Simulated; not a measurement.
# YB2Rh3, a composed functional: a self-consistent calculation at fixed positions

Program: an electronic-structure code (development build), plane waves with its own PAW datasets. The cell is a known structure type with other elements put in, then strained and with its atoms displaced. It was generated, and needn't be a real material.

## Input

Lengths are in Å, energies in eV and positions fractional. Keys for the starting density, mixing and convergence are left out.

```yaml
crystal:
  lattice:
    - [5.422748, 0.058345, 0.020104]
    - [-2.660846, 4.708061, -0.023909]
    - [0.011107, -0.00884, 3.085076]
  atoms:
    - { symbol: "Y", position: [0.013055, 0.995905, 0.991547] }
    - { symbol: B, position: [0.336812, 0.680386, 0.014705] }
    - { symbol: B, position: [0.662101, 0.327079, 0.010127] }
    - { symbol: Rh, position: [0.514942, 0.010759, 0.485703] }
    - { symbol: Rh, position: [0.521814, 0.518844, 0.502284] }
    - { symbol: Rh, position: [0.005203, 0.507327, 0.503566] }
kpoints:
  mp_grid: { grid: [4, 4, 6], shift: [0.0, 0.0, 0.5] }
magnetization:
  spin_polarized: false
scf:
  occupations: { method: fermi_dirac }
  lower_state_search: "off"
hamiltonian:
  pseudopotentials: { kind: paw }
  xc: { exchange: r2scan, correlation: pbe }
basis:
  ecutwfc: 500
```

## Result

- Free energy: -23420.9998 eV per cell, -3903.5000 eV per atom (its zero depends on the PAW datasets)
- Energy extrapolated to zero smearing: -23420.9670 eV per cell
- Valence electrons: 68
- k-points at the start of the run: 48
- Spin: not polarised

Electrons near each atom are the smooth valence density's integral over a sphere (radii in Å: Y 1.40, B 1.15, Rh 1.40). The spheres may overlap, only waves up to 11 Å⁻¹ are summed, and the values aren't ionic charges.

| Atom | Electrons |
|---|---|
| Y 1 | 8.89 |
| B 2 | 3.00 |
| B 3 | 3.07 |
| Rh 4 | 16.72 |
| Rh 5 | 16.65 |
| Rh 6 | 16.63 |

Long-wave Fourier components of the smooth valence density, as its integral over the cell times exp(-iG·r), in electrons:

| h k l | d, Å | Re | Im |
|---|---|---|---|
| 1 0 0 | 4.750 | -8.31 | 2.12 |
| 0 1 0 | 4.736 | -8.06 | 1.60 |
| 1 -1 0 | 4.663 | -8.51 | -0.99 |
| 0 0 1 | 3.085 | -24.7 | -0.55 |
| 1 1 0 | 2.754 | -3.26 | -0.38 |
| 2 -1 0 | 2.711 | -3.13 | -0.22 |
| 1 -2 0 | 2.703 | -3.12 | -1.31 |
| 0 1 -1 | 2.592 | 12.8 | 0.10 |
| 1 0 1 | 2.591 | 12.4 | -0.94 |
| 1 -1 1 | 2.584 | 12.5 | 0.66 |
| 1 0 -1 | 2.583 | 12.3 | -3.43 |
| 0 1 1 | 2.578 | 12.6 | -1.66 |
| 1 -1 -1 | 2.562 | 12.2 | -1.52 |
| 2 0 0 | 2.375 | 27.7 | -5.04 |

This state isn't known to be the ground state.
